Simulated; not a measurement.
# Ta4O10, a composed functional: a self-consistent calculation at fixed positions

Program: an electronic-structure code (development build), plane waves with its own PAW datasets. The cell is strained, with displaced atoms. It was generated, and needn't be a real material.

## Input

Lengths are in Å, energies in eV and positions fractional. Keys for the starting density, mixing and convergence are left out.

```yaml
crystal:
  lattice:
    - [6.39569106, 2.43672116, 0.00543459]
    - [6.40274464, -2.45530125, 0.03380478]
    - [1.34690752, 0.02933389, -5.19505914]
  atoms:
    - { symbol: Ta, position: [0.39350561, 0.87492406, 0.74968331] }
    - { symbol: Ta, position: [0.11549548, 0.61255202, 0.78047892] }
    - { symbol: Ta, position: [0.59158987, 0.1182438, 0.28981738] }
    - { symbol: Ta, position: [0.8428008, 0.41943617, 0.22193348] }
    - { symbol: O, position: [0.102746, 0.89996523, 0.74955379] }
    - { symbol: O, position: [0.91150181, 0.05911186, 0.26674839] }
    - { symbol: O, position: [0.41023222, 0.36321004, 0.02329877] }
    - { symbol: O, position: [0.65017149, 0.56513607, 0.49442197] }
    - { symbol: O, position: [0.57464733, 0.65185716, 0.9865872] }
    - { symbol: O, position: [0.3614196, 0.42902821, 0.49602012] }
    - { symbol: O, position: [0.72856517, 0.87826722, 0.64493114] }
    - { symbol: O, position: [0.16554664, 0.23811984, 0.8459055] }
    - { symbol: O, position: [0.284, 0.12043236, 0.35471241] }
    - { symbol: O, position: [0.88436244, 0.72592267, 0.15024221] }
kpoints:
  mp_grid: { grid: [4, 4, 4], shift: [0.5, 0.0, 0.5] }
magnetization:
  spin_polarized: false
scf:
  occupations: { method: methfessel_paxton, width: 0.0354 }
  lower_state_search: "off"
hamiltonian:
  pseudopotentials: { kind: paw }
  xc: { exchange: { rpbe: 0.21, b88: 0.79 }, correlation: pbe }
basis:
  ecutwfc: 420
```

## Result

- Free energy: -45550.5426 eV per cell, -3253.6102 eV per atom (its zero depends on the PAW datasets)
- Energy extrapolated to zero smearing: -45550.5426 eV per cell
- Valence electrons: 112
- k-points at the start of the run: 32
- Spin: not polarised

Electrons near each atom are the smooth valence density's integral over a sphere (radii in Å: Ta 1.40, O 0.95). The spheres may overlap, only waves up to 11 Å⁻¹ are summed, and the values aren't ionic charges.

| Atom | Electrons |
|---|---|
| Ta 1 | 13.13 |
| Ta 2 | 12.12 |
| Ta 3 | 12.60 |
| Ta 4 | 12.41 |
| O 5 | 5.87 |
| O 6 | 5.75 |
| O 7 | 5.96 |
| O 8 | 6.05 |
| O 9 | 6.25 |
| O 10 | 5.94 |
| O 11 | 5.80 |
| O 12 | 5.83 |
| O 13 | 5.74 |
| O 14 | 5.78 |

Long-wave Fourier components of the smooth valence density, as its integral over the cell times exp(-iG·r), in electrons:

| h k l | d, Å | Re | Im |
|---|---|---|---|
| 1 1 0 | 6.199 | -8.77 | 1.43 |
| 0 0 1 | 5.199 | -0.01 | -0.38 |
| 1 1 1 | 4.582 | 1.41 | -1.50 |
| 0 1 0 | 4.559 | -1.19 | 3.00 |
| 1 0 0 | 4.542 | -5.11 | -0.82 |
| 1 0 1 | 3.607 | 28.7 | -1.04 |
| 0 1 1 | 3.573 | -27.6 | 3.91 |
| 1 1 -1 | 3.571 | -3.07 | -2.09 |
| 0 1 -1 | 3.299 | 14.9 | 0.58 |
| 1 0 -1 | 3.260 | -16.9 | -3.20 |
| 1 2 0 | 3.166 | 2.92 | 2.44 |
| 2 1 0 | 3.148 | 6.57 | 3.02 |
| 2 2 0 | 3.100 | -28.2 | -1.02 |
| 2 2 1 | 3.011 | -2.16 | 0.38 |

This state isn't known to be the ground state.
